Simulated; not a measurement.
# NaRb3Be2P8, a composed functional: a self-consistent calculation at fixed positions

Program: an electronic-structure code (development build), plane waves with its own PAW datasets. The cell is disordered. It was generated, and needn't be a real material.

## Input

Lengths are in Å, energies in eV and positions fractional. Keys for the starting density, mixing and convergence are left out.

```yaml
crystal:
  lattice:
    - [5.998436, 0.839355, 0.20624]
    - [-1.160905, 7.487014, 0.358062]
    - [0.493527, -0.83867, 6.050925]
  atoms:
    - { symbol: Na, position: [0.792463, 0.152327, 0.404422] }
    - { symbol: Rb, position: [0.579417, 0.211481, 0.927968] }
    - { symbol: Rb, position: [0.490553, 0.802561, 0.237828] }
    - { symbol: Rb, position: [0.984577, 0.531355, 0.210896] }
    - { symbol: Be, position: [0.071402, 0.947264, 0.162428] }
    - { symbol: Be, position: [0.04479, 0.176082, 0.978862] }
    - { symbol: P, position: [0.216795, 0.202479, 0.281137] }
    - { symbol: P, position: [0.684715, 0.655417, 0.742797] }
    - { symbol: P, position: [0.921136, 0.424807, 0.666312] }
    - { symbol: P, position: [0.34892, 0.551203, 0.860056] }
    - { symbol: P, position: [0.177655, 0.021297, 0.559004] }
    - { symbol: P, position: [0.269764, 0.315562, 0.622933] }
    - { symbol: P, position: [0.375894, 0.821343, 0.723461] }
    - { symbol: P, position: [0.864899, 0.893897, 0.889605] }
kpoints:
  mp_grid: { grid: [3, 3, 3], shift: [0.5, 0.0, 0.0] }
magnetization:
  spin_polarized: false
scf:
  occupations: { method: cold, width: 0.0112 }
  lower_state_search: "off"
hamiltonian:
  pseudopotentials: { kind: paw }
  xc:
    exchange: { pbe: { weight: 1.0, kappa: 0.749, mu: 0.1142 } }
    correlation: pbe
basis:
  ecutwfc: 420
```

## Result

- Free energy: -17142.6530 eV per cell, -1224.4752 eV per atom (its zero depends on the PAW datasets)
- Energy extrapolated to zero smearing: -17142.6528 eV per cell
- Valence electrons: 80
- k-points at the start of the run: 14
- Spin: not polarised

Electrons near each atom are the smooth valence density's integral over a sphere (radii in Å: Na 1.40, Rb 1.40, Be 1.31, P 1.39). The spheres may overlap, only waves up to 11 Å⁻¹ are summed, and the values aren't ionic charges.

| Atom | Electrons |
|---|---|
| Na 1 | 8.45 |
| Rb 2 | 7.62 |
| Rb 3 | 7.58 |
| Rb 4 | 7.57 |
| Be 5 | 1.94 |
| Be 6 | 1.76 |
| P 7 | 4.90 |
| P 8 | 4.86 |
| P 9 | 4.62 |
| P 10 | 4.76 |
| P 11 | 4.68 |
| P 12 | 4.92 |
| P 13 | 4.64 |
| P 14 | 4.54 |

Long-wave Fourier components of the smooth valence density, as its integral over the cell times exp(-iG·r), in electrons:

| h k l | d, Å | Re | Im |
|---|---|---|---|
| 0 1 0 | 7.546 | 2.68 | -5.60 |
| 0 0 1 | 6.071 | -0.10 | 0.43 |
| 1 0 0 | 6.033 | 0.14 | 1.68 |
| 0 1 -1 | 4.980 | -2.78 | 8.68 |
| 1 -1 0 | 4.721 | -6.53 | 7.42 |
| 1 1 0 | 4.704 | -2.15 | -4.46 |
| 0 1 1 | 4.515 | -3.96 | 1.93 |
| 1 0 1 | 4.495 | -4.46 | -4.44 |
| 1 0 -1 | 4.092 | -6.59 | 6.10 |
| 1 -1 1 | 3.999 | 5.80 | 3.01 |
| 0 2 0 | 3.773 | -6.09 | -5.61 |
| 1 1 1 | 3.737 | -5.03 | 11.2 |
| 1 1 -1 | 3.699 | 1.17 | 4.11 |
| 1 -1 -1 | 3.503 | -4.45 | -11.1 |

This state isn't known to be the ground state.
